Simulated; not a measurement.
# Au2Rb2Se2, a composed functional: a self-consistent calculation at fixed positions

Program: an electronic-structure code (development build), plane waves with its own PAW datasets. The cell is strained, with displaced atoms. It was generated, and needn't be a real material.

## Input

Lengths are in Å, energies in eV and positions fractional. Keys for the starting density, mixing and convergence are left out.

```yaml
crystal:
  lattice:
    - [3.343869, 4.238722, -0.018374]
    - [3.426044, -4.305611, 0.057454]
    - [-0.038862, 0.061376, -6.995869]
  atoms:
    - { symbol: Au, position: [0.965604, 0.013061, 0.005992] }
    - { symbol: Au, position: [0.933586, 0.98974, 0.535526] }
    - { symbol: Rb, position: [0.381339, 0.636003, 0.725418] }
    - { symbol: Rb, position: [0.628229, 0.377538, 0.257374] }
    - { symbol: Se, position: [0.72449, 0.177245, 0.721073] }
    - { symbol: Se, position: [0.185841, 0.766622, 0.221976] }
kpoints:
  mp_grid: { grid: [2, 2, 2], shift: [0, 0, 0] }
magnetization:
  spin_polarized: false
scf:
  occupations: { method: gaussian, width: 0.0133 }
hamiltonian:
  pseudopotentials: { kind: paw }
  xc: { exchange: pbesol, correlation: pbesol, exx: { coeff: 0.157 } }
basis:
  ecutwfc: 420
```

## Result

The hybrid ran on the mesh above. Its free energy and density were then corrected to a 4×4×3 mesh, by adding the change that a PBEsol run showed between the two meshes.

- Free energy: -43387.5674 eV per cell, -7231.2612 eV per atom (its zero depends on the PAW datasets)
- Valence electrons: 88
- k-points at the start of the run: 8
- Spin: not polarised

Electrons near each atom are the smooth valence density's integral over a sphere (radii in Å: Au 1.40, Rb 1.40, Se 1.40). The spheres may overlap, only waves up to 11 Å⁻¹ are summed, and the values aren't ionic charges.

| Atom | Electrons |
|---|---|
| Au 1 | 17.75 |
| Au 2 | 18.03 |
| Rb 3 | 7.46 |
| Rb 4 | 7.46 |
| Se 5 | 15.47 |
| Se 6 | 14.93 |

Long-wave Fourier components of the smooth valence density, as the integral over the cell of the density times exp(-iG·r), in electrons:

| h k l | d, Å | Re | Im |
|---|---|---|---|
| 0 0 1 | 6.995 | -1.13 | 3.01 |
| 0 1 0 | 5.356 | 30.8 | 1.53 |
| 1 0 0 | 5.256 | 24.2 | 11.2 |
| 0 1 -1 | 4.293 | -15.3 | -5.67 |
| 1 -1 0 | 4.271 | 3.74 | 6.92 |
| 0 1 1 | 4.213 | 15.9 | 9.16 |
| 1 0 1 | 4.206 | -14.1 | -11.5 |
| 1 0 -1 | 4.197 | 20.9 | -1.87 |
| 1 -1 1 | 3.674 | -19.7 | -1.55 |
| 1 -1 -1 | 3.617 | 21.1 | -4.06 |
| 0 0 2 | 3.497 | -7.06 | -16.2 |
| 1 1 0 | 3.384 | 54.1 | 17.1 |
| 1 1 -1 | 3.060 | 4.80 | -4.60 |
| 1 1 1 | 3.033 | -3.03 | -3.91 |

This state isn't known to be the ground state.
